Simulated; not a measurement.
# ErBi2ClO4, PBE: a self-consistent calculation at fixed positions

Program: an electronic-structure code (development build), plane waves with its own PAW datasets. The cell is a known structure type with other elements put in, then strained and with its atoms displaced. It was generated, and needn't be a real material.

## Input

Lengths are in Å, energies in eV and positions fractional. Keys for the starting density, mixing and convergence are left out.

```yaml
crystal:
  lattice:
    - [3.713764, -0.111778, -0.079148]
    - [-0.111778, 3.840082, 0.111155]
    - [-0.18771, 0.26362, 9.069347]
  atoms:
    - { symbol: Er, position: [0.029946, 0.010065, 0.016158] }
    - { symbol: Bi, position: [0.483468, 0.482498, 0.732028] }
    - { symbol: Bi, position: [0.509828, 0.508897, 0.265981] }
    - { symbol: Cl, position: [0.011221, 0.991856, 0.496506] }
    - { symbol: O, position: [0.48682, 0.978466, 0.850328] }
    - { symbol: O, position: [0.982758, 0.500212, 0.850733] }
    - { symbol: O, position: [0.504376, 0.975276, 0.142823] }
    - { symbol: O, position: [0.995885, 0.507287, 0.145264] }
kpoints:
  mp_grid: { grid: [5, 5, 2], shift: [0.5, 0.0, 0.5] }
magnetization:
  spin_polarized: true
  magnetic_field: 78.97
scf:
  occupations: { method: fermi_dirac }
hamiltonian:
  pseudopotentials: { kind: paw }
  xc: pbe
basis:
  ecutwfc: 420
```

## Result

- Free energy: -40233.9251 eV per cell, -5029.2406 eV per atom (its zero depends on the PAW datasets)
- Energy extrapolated to zero smearing: -40233.9207 eV per cell
- Valence electrons: 83
- k-points at the start of the run: 25
- Spin: collinear
- Total spin moment of the cell: about 3.0 μB

Electrons near each atom are the smooth valence density's integral over a sphere (radii in Å: Er 1.40, Bi 1.40, Cl 1.28, O 0.95). The spheres may overlap, only waves up to 11 Å⁻¹ are summed, and the values aren't ionic charges. The spin moments are the program's own, from other spheres that don't overlap.

| Atom | Electrons | Spin moment, μB |
|---|---|---|
| Er 1 | 20.19 | 2.84 |
| Bi 2 | 12.87 | 0.00 |
| Bi 3 | 12.89 | 0.00 |
| Cl 4 | 6.19 | 0.00 |
| O 5 | 5.72 | 0.03 |
| O 6 | 5.74 | 0.02 |
| O 7 | 5.82 | 0.02 |
| O 8 | 5.80 | 0.02 |

Long-wave Fourier components of the smooth valence density, as its integral over the cell times exp(-iG·r), in electrons:

| h k l | d, Å | Re | Im |
|---|---|---|---|
| 0 0 1 | 9.053 | 25.2 | -1.94 |
| 0 0 2 | 4.526 | -4.26 | -3.74 |
| 0 1 0 | 3.830 | 1.82 | 0.38 |
| 1 0 0 | 3.707 | 1.70 | -3.36 |
| 0 1 1 | 3.601 | 15.3 | -1.74 |
| 1 0 -1 | 3.479 | 11.9 | -0.63 |
| 0 1 -1 | 3.459 | 11.9 | 1.47 |
| 1 0 1 | 3.384 | 14.3 | -3.96 |
| 0 0 3 | 3.018 | -1.60 | -5.37 |
| 0 1 2 | 3.008 | 33.0 | -3.25 |
| 1 0 -2 | 2.925 | 32.6 | -0.18 |
| 0 1 -2 | 2.846 | 31.6 | 1.82 |
| 1 0 2 | 2.814 | 30.0 | -4.89 |
| 1 -1 0 | 2.744 | 13.7 | -1.92 |

This state isn't known to be the ground state. An open f shell has many self-consistent states, and a run often ends in a higher one.
